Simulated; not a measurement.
# N11Ca5V, r2SCAN: a self-consistent calculation at fixed positions

Program: an electronic-structure code (development build), plane waves with its own PAW datasets. The system is an isolated atom, molecule or cluster in a periodic box.

## Input

Lengths are in Å, energies in eV and positions fractional. Keys for the starting density, mixing and convergence are left out.

```yaml
crystal:
  lattice:
    - [16.23602, 0.0, 0.0]
    - [0.0, 16.23602, 0.0]
    - [0.0, 0.0, 16.23602]
  atoms:
    - { symbol: "N", position: [0.344347144, 0.501044077, 0.649813126] }
    - { symbol: "N", position: [0.344347144, 0.654953278, 0.5] }
    - { symbol: "N", position: [0.344347144, 0.501044077, 0.350186874] }
    - { symbol: Ca, position: [0.35536771, 0.506817207, 0.5] }
    - { symbol: Ca, position: [0.5, 0.511362012, 0.649813126] }
    - { symbol: V, position: [0.5, 0.392030177, 0.5], spin: 2 }
    - { symbol: "N", position: [0.5, 0.5, 0.5] }
    - { symbol: "N", position: [0.597112418, 0.347871871, 0.5] }
    - { symbol: "N", position: [0.402887582, 0.347871871, 0.5] }
    - { symbol: Ca, position: [0.5, 0.511362012, 0.350186874] }
    - { symbol: "N", position: [0.5, 0.655997355, 0.649813126] }
    - { symbol: "N", position: [0.5, 0.655997355, 0.350186874] }
    - { symbol: Ca, position: [0.5, 0.644635343, 0.5] }
    - { symbol: "N", position: [0.655652856, 0.501044077, 0.649813126] }
    - { symbol: "N", position: [0.655652856, 0.501044077, 0.350186874] }
    - { symbol: "N", position: [0.655652856, 0.654953278, 0.5] }
    - { symbol: Ca, position: [0.64463229, 0.506817207, 0.5] }
kpoints:
  mp_grid: { grid: [1, 1, 1], shift: [0.0, 0.0, 0.0] }
magnetization:
  spin_polarized: true
scf:
  occupations: { method: fermi_dirac }
hamiltonian:
  pseudopotentials: { kind: paw }
  xc: r2scan
basis:
  ecutwfc: 500
```

## Result

- Free energy: -16232.1386 eV per cell, -954.8317 eV per atom (its zero depends on the PAW datasets)
- Energy extrapolated to zero smearing: -16232.0313 eV per cell
- Valence electrons: 118
- k-points at the start of the run: 1 (the crystal's symmetry wasn't imposed)
- Spin: collinear
- Total spin moment of the cell: about -1.0 μB

Electrons near each atom are the smooth valence density's integral over a sphere (radii in Å: N 1.02, Ca 1.40, V 1.40). The spheres may overlap, only waves up to 11 Å⁻¹ are summed, and the values aren't ionic charges. The spin moments are the program's own, from other spheres that don't overlap.

| Atom | Electrons | Spin moment, μB |
|---|---|---|
| N 1 | 4.30 | -1.72 |
| N 2 | 4.29 | 1.80 |
| N 3 | 4.30 | -1.72 |
| Ca 4 | 8.55 | -0.01 |
| Ca 5 | 8.50 | 0.01 |
| V 6 | 13.85 | 0.34 |
| N 7 | 5.09 | -0.04 |
| N 8 | 4.66 | -0.56 |
| N 9 | 4.66 | -0.56 |
| Ca 10 | 8.50 | 0.01 |
| N 11 | 4.35 | 1.58 |
| N 12 | 4.35 | 1.58 |
| Ca 13 | 8.57 | 0.02 |
| N 14 | 4.30 | -1.72 |
| N 15 | 4.30 | -1.72 |
| N 16 | 4.29 | 1.80 |
| Ca 17 | 8.55 | -0.01 |

Long-wave Fourier components of the smooth valence density, as its integral over the cell times exp(-iG·r), in electrons:

| h k l | d, Å | Re | Im |
|---|---|---|---|
| 0 0 1 | 16.236 | -95.5 | 0.00 |
| 0 1 0 | 16.236 | -95.8 | 10.3 |
| 1 0 0 | 16.236 | -93.1 | 0.00 |
| 0 1 1 | 11.481 | 76.0 | -6.01 |
| 0 1 -1 | 11.481 | 76.0 | -6.01 |
| 1 0 1 | 11.481 | 75.2 | 0.00 |
| 1 0 -1 | 11.481 | 75.2 | 0.00 |
| 1 1 0 | 11.481 | 74.5 | -7.57 |
| 1 -1 0 | 11.481 | 74.5 | 7.57 |
| 1 1 1 | 9.374 | -59.1 | 3.37 |
| 1 1 -1 | 9.374 | -59.2 | 3.37 |
| 1 -1 1 | 9.374 | -59.1 | -3.37 |
| 1 -1 -1 | 9.374 | -59.2 | -3.37 |
| 0 0 2 | 8.118 | 48.5 | 0.00 |

This state isn't known to be the ground state.
